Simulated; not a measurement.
# Nb2N2, r2SCAN: a self-consistent calculation at fixed positions

Program: an electronic-structure code (development build), plane waves with its own PAW datasets. The cell is a known structure type with other elements put in, at an estimated volume. It was generated, and needn't be a real material.

## Input

Lengths are in Å, energies in eV and positions fractional. Keys for the starting density, mixing and convergence are left out.

```yaml
crystal:
  lattice:
    - [4.45970473, 2.22985237, 2.22985237]
    - [2.22985237, 4.45970473, 2.22985237]
    - [2.22985237, 2.22985237, 4.45970473]
  atoms:
    - { symbol: Nb, position: [0.0, 0.0, 0.0], spin: 2.0 }
    - { symbol: Nb, position: [0.5, 0.5, 0.5], spin: 2.0 }
    - { symbol: "N", position: [0.25, 0.25, 0.25] }
    - { symbol: "N", position: [0.75, 0.75, 0.75] }
kpoints:
  mp_grid: { grid: [7, 7, 7], shift: [0.0, 0.0, 0.0] }
magnetization:
  spin_polarized: true
scf:
  occupations: { method: fermi_dirac, width: 0.0349 }
hamiltonian:
  pseudopotentials: { kind: paw }
  xc: r2scan
basis:
  ecutwfc: 500
```

## Result

- Free energy: -9901.2665 eV per cell, -2475.3166 eV per atom (its zero depends on the PAW datasets)
- Energy extrapolated to zero smearing: -9901.2614 eV per cell
- Valence electrons: 36
- k-points at the start of the run: 44
- Spin: collinear, with every site's spin moment under 0.01 μB

Electrons near each atom are the smooth valence density's integral over a sphere (radii in Å: Nb 1.40, N 1.02). The spheres may overlap, only waves up to 11 Å⁻¹ are summed, and the values aren't ionic charges.

| Atom | Electrons |
|---|---|
| Nb 1 | 11.59 |
| Nb 2 | 11.59 |
| N 3 | 5.06 |
| N 4 | 5.06 |

Long-wave Fourier components of the smooth valence density, as its integral over the cell times exp(-iG·r), in electrons:

| h k l | d, Å | Re | Im |
|---|---|---|---|
| 2 2 2 | 2.575 | 5.24 | 0.00 |
| 1 0 1 | 2.575 | 5.24 | 0.00 |
| 0 1 1 | 2.575 | 5.24 | 0.00 |
| 1 1 0 | 2.575 | 5.24 | 0.00 |
| 1 1 2 | 2.230 | 14.0 | 0.00 |
| 1 2 1 | 2.230 | 14.0 | 0.00 |
| 2 1 1 | 2.230 | 14.0 | 0.00 |
| 3 2 3 | 1.577 | 6.57 | 0.00 |
| 3 3 2 | 1.577 | 6.57 | 0.00 |
| 2 3 3 | 1.577 | 6.57 | 0.00 |
| 0 1 -1 | 1.577 | 6.58 | 0.00 |
| 1 0 -1 | 1.577 | 6.58 | 0.00 |
| 1 -1 0 | 1.577 | 6.58 | 0.00 |
| 3 3 4 | 1.345 | 0.94 | 0.00 |

This state isn't known to be the ground state.
